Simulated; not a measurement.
# CrCo, LDA: a self-consistent calculation at fixed positions

Program: an electronic-structure code (development build), plane waves with its own PAW datasets. The cell is a known structure type with other elements put in, at an estimated volume, with no exact symmetry. It was generated, and needn't be a real material.

## Input

Lengths are in Å, energies in eV and positions fractional. Keys for the starting density, mixing and convergence are left out.

```yaml
crystal:
  lattice:
    - [2.60202489, -0.00566589, 0.10922223]
    - [-0.04686189, 2.53603652, -0.06564826]
    - [-0.05756723, 0.12582147, 3.65746341]
  atoms:
    - { symbol: Cr, position: [0.963771363, 0.044134311, 0.994011686], spin: 2.59, spin_axis: [0.0, 0.0, 1.0] }
    - { symbol: Co, position: [0.484606874, 0.477484311, 0.531945098], spin: 2.59, spin_axis: [0.86603, 0.0, -0.5] }
kpoints:
  mp_grid: { grid: [7, 7, 5], shift: [0.5, 0.0, 0.0] }
magnetization:
  noncollinear: true
  spin_orbit: false
scf:
  occupations: { method: methfessel_paxton, width: 0.1573 }
hamiltonian:
  pseudopotentials: { kind: paw }
  xc: lda
basis:
  ecutwfc: 420
```

## Result

The moments were held by a constraint that the input above leaves out: spin_locking {"lock_directions": true}.

- Free energy: -8385.3085 eV per cell, -4192.6542 eV per atom (its zero depends on the PAW datasets)
- Energy extrapolated to zero smearing: -8385.3081 eV per cell
- Valence electrons: 31
- k-points at the start of the run: 123
- Spin: spinor wavefunctions, with every site's spin moment under 0.01 μB

Electrons near each atom are the smooth valence density's integral over a sphere (radii in Å: Cr 1.40, Co 1.39). The spheres may overlap, only waves up to 11 Å⁻¹ are summed, and the values aren't ionic charges.

| Atom | Electrons |
|---|---|
| Cr 1 | 13.69 |
| Co 2 | 16.99 |

Long-wave Fourier components of the smooth valence density, as its integral over the cell times exp(-iG·r), in electrons:

| h k l | d, Å | Re | Im |
|---|---|---|---|
| 0 0 1 | 3.659 | -2.96 | 3.16 |
| 1 0 0 | 2.603 | -3.36 | 0.78 |
| 0 1 0 | 2.537 | -3.39 | -3.89 |
| 1 0 1 | 2.148 | 16.8 | 0.80 |
| 1 0 -1 | 2.095 | 16.2 | 4.19 |
| 0 1 1 | 2.094 | 16.5 | -2.21 |
| 0 1 -1 | 2.075 | 15.7 | 1.19 |
| 1 -1 0 | 1.837 | 13.9 | 2.45 |
| 0 0 2 | 1.829 | 13.9 | -2.98 |
| 1 1 0 | 1.797 | 14.1 | 1.75 |
| 1 -1 1 | 1.649 | -3.25 | 4.56 |
| 1 -1 -1 | 1.634 | -3.19 | 1.07 |
| 1 1 1 | 1.629 | -2.73 | -0.36 |
| 1 1 -1 | 1.597 | -2.01 | -3.64 |
